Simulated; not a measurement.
# Ba8Si8, r2SCAN: a self-consistent calculation at fixed positions

Program: an electronic-structure code (development build), plane waves with its own PAW datasets. The cell is a slab in vacuum. It was generated, and needn't be a real material.

## Input

Lengths are in Å, energies in eV and positions fractional. Keys for the starting density, mixing and convergence are left out.

```yaml
crystal:
  lattice:
    - [4.052969, 0.0, 0.0]
    - [0.648516, 14.046424, 0.0]
    - [0.0, 0.0, 24.28955229]
  atoms:
    - { symbol: Ba, position: [0.739855, 0.595705, 0.35424434] }
    - { symbol: Ba, position: [0.858011, 0.285151, 0.44914782] }
    - { symbol: Ba, position: [0.895031, 0.966589, 0.52033621] }
    - { symbol: Ba, position: [0.918783, 0.597989, 0.61741976] }
    - { symbol: Ba, position: [0.199455, 0.025997, 0.39548541] }
    - { symbol: Ba, position: [0.222069, 0.711872, 0.4815192] }
    - { symbol: Ba, position: [0.376004, 0.362219, 0.55178857] }
    - { symbol: Ba, position: [0.353494, 0.036269, 0.6500553] }
    - { symbol: Si, position: [0.870553, 0.841587, 0.40423693] }
    - { symbol: Si, position: [0.825964, 0.539136, 0.47583548] }
    - { symbol: Si, position: [0.914078, 0.195779, 0.56347372] }
    - { symbol: Si, position: [0.873057, 0.843895, 0.64978349] }
    - { symbol: Si, position: [0.219904, 0.824501, 0.3499447] }
    - { symbol: Si, position: [0.258359, 0.487689, 0.43283978] }
    - { symbol: Si, position: [0.243425, 0.162823, 0.51147416] }
    - { symbol: Si, position: [0.197198, 0.812068, 0.60412321] }
kpoints:
  mp_grid: { grid: [5, 2, 1], shift: [0.0, 0.5, 0.0] }
magnetization:
  spin_polarized: false
scf:
  occupations: { method: fermi_dirac }
  lower_state_search: "off"
hamiltonian:
  pseudopotentials: { kind: paw }
  xc: r2scan
efield:
  axis: 3
  dipole_correction: true
  amplitude: -0.266
basis:
  ecutwfc: 500
```

## Result

- Free energy: -52821.3753 eV per cell, -3301.3360 eV per atom (its zero depends on the PAW datasets)
- Energy extrapolated to zero smearing: -52821.2072 eV per cell
- Valence electrons: 112
- k-points at the start of the run: 5
- Spin: not polarised

Electrons near each atom are the smooth valence density's integral over a sphere (radii in Å: Ba 1.40, Si 1.40). The spheres may overlap, only waves up to 11 Å⁻¹ are summed, and the values aren't ionic charges.

| Atom | Electrons |
|---|---|
| Ba 1 | 7.40 |
| Ba 2 | 7.51 |
| Ba 3 | 7.45 |
| Ba 4 | 7.35 |
| Ba 5 | 7.45 |
| Ba 6 | 7.47 |
| Ba 7 | 7.48 |
| Ba 8 | 7.37 |
| Si 9 | 3.66 |
| Si 10 | 3.49 |
| Si 11 | 3.74 |
| Si 12 | 3.73 |
| Si 13 | 3.47 |
| Si 14 | 3.46 |
| Si 15 | 3.85 |
| Si 16 | 3.83 |

Long-wave Fourier components of the smooth valence density, as its integral over the cell times exp(-iG·r), in electrons:

| h k l | d, Å | Re | Im |
|---|---|---|---|
| 0 0 1 | 24.290 | -90.9 | 0.86 |
| 0 1 0 | 14.046 | 5.04 | 9.07 |
| 0 1 1 | 12.160 | 0.45 | 1.83 |
| 0 1 -1 | 12.160 | -5.63 | -9.11 |
| 0 0 2 | 12.145 | 43.3 | 0.12 |
| 0 1 2 | 9.187 | -5.77 | -12.3 |
| 0 1 -2 | 9.187 | 1.29 | -2.74 |
| 0 0 3 | 8.097 | -1.57 | -2.42 |
| 0 2 0 | 7.023 | 6.64 | -4.54 |
| 0 1 3 | 7.015 | 6.57 | 13.3 |
| 0 1 -3 | 7.015 | 2.97 | 15.3 |
| 0 2 1 | 6.747 | -3.84 | 3.24 |
| 0 2 -1 | 6.747 | -1.96 | 0.72 |
| 0 2 2 | 6.080 | -4.07 | 3.21 |

This state isn't known to be the ground state.
